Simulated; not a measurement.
# Br6Ti2Cs2, a composed functional: a self-consistent calculation at fixed positions

Program: an electronic-structure code (development build), plane waves with its own PAW datasets. The cell is a slab in vacuum. It was generated, and needn't be a real material.

## Input

Lengths are in Å, energies in eV and positions fractional. Keys for the starting density, mixing and convergence are left out.

```yaml
crystal:
  lattice:
    - [6.624631, 0.0, 0.0]
    - [0.097625, 7.727453, 0.0]
    - [0.0, 0.0, 21.59407827]
  atoms:
    - { symbol: Br, position: [0.214311, 0.485957, 0.55118504], spin: 0.0 }
    - { symbol: Br, position: [0.706077, 0.223801, 0.60637357], spin: 0.0 }
    - { symbol: Br, position: [0.201067, 0.005199, 0.55782318], spin: 0.0 }
    - { symbol: Br, position: [0.754606, 0.018213, 0.45076859], spin: 0.0 }
    - { symbol: Br, position: [0.241934, 0.258569, 0.39362643], spin: 0.0 }
    - { symbol: Br, position: [0.741221, 0.517892, 0.45541989], spin: 0.0 }
    - { symbol: Ti, position: [0.975044, 0.256141, 0.50467884], spin: 1.0 }
    - { symbol: Ti, position: [0.475977, 0.238465, 0.50312137], spin: -1.0 }
    - { symbol: Cs, position: [0.705392, 0.760255, 0.60624755], spin: 0.0 }
    - { symbol: Cs, position: [0.225862, 0.761914, 0.39832754], spin: 0.0 }
kpoints:
  mp_grid: { grid: [3, 3, 1], shift: [0.0, 0.0, 0.0] }
magnetization:
  spin_polarized: true
scf:
  occupations: { method: fermi_dirac }
hamiltonian:
  pseudopotentials: { kind: paw }
  xc: { exchange: r2scan, correlation: pbe }
efield:
  axis: 3
  dipole_correction: true
basis:
  ecutwfc: 500
```

## Result

- Free energy: -33150.3167 eV per cell, -3315.0317 eV per atom (its zero depends on the PAW datasets)
- Energy extrapolated to zero smearing: -33150.3139 eV per cell
- Valence electrons: 84
- k-points at the start of the run: 5
- Spin: collinear
- Total spin moment of the cell: about 0.0 μB

Electrons near each atom are the smooth valence density's integral over a sphere (radii in Å: Br 1.40, Ti 1.40, Cs 1.40). The spheres may overlap, only waves up to 11 Å⁻¹ are summed, and the values aren't ionic charges. The spin moments are the program's own, from other spheres that don't overlap.

| Atom | Electrons | Spin moment, μB |
|---|---|---|
| Br 1 | 6.18 | 0.01 |
| Br 2 | 6.16 | 0.00 |
| Br 3 | 6.16 | 0.00 |
| Br 4 | 6.18 | 0.00 |
| Br 5 | 6.12 | 0.00 |
| Br 6 | 6.13 | 0.00 |
| Ti 7 | 10.64 | 1.51 |
| Ti 8 | 10.53 | -1.58 |
| Cs 9 | 6.68 | 0.00 |
| Cs 10 | 6.68 | 0.00 |

Long-wave Fourier components of the smooth valence density, as the integral over the cell of the density times exp(-iG·r), in electrons:

| h k l | d, Å | Re | Im |
|---|---|---|---|
| 0 0 1 | 21.594 | -74.7 | 1.39 |
| 0 0 2 | 10.797 | 51.3 | -2.23 |
| 0 1 0 | 7.728 | 2.06 | -20.6 |
| 0 1 1 | 7.276 | -1.03 | 21.4 |
| 0 1 -1 | 7.276 | -2.05 | 19.6 |
| 0 0 3 | 7.198 | -24.8 | 2.33 |
| 1 0 0 | 6.624 | 0.80 | 0.07 |
| 1 0 1 | 6.333 | -8.87 | -1.92 |
| 1 0 -1 | 6.333 | 6.68 | 1.52 |
| 0 1 2 | 6.284 | -0.96 | -21.5 |
| 0 1 -2 | 6.284 | 1.46 | -18.8 |
| 1 0 2 | 5.646 | 11.1 | 2.78 |
| 1 0 -2 | 5.646 | -7.69 | -1.63 |
| 0 0 4 | 5.399 | 5.61 | -1.91 |

This state isn't known to be the ground state.
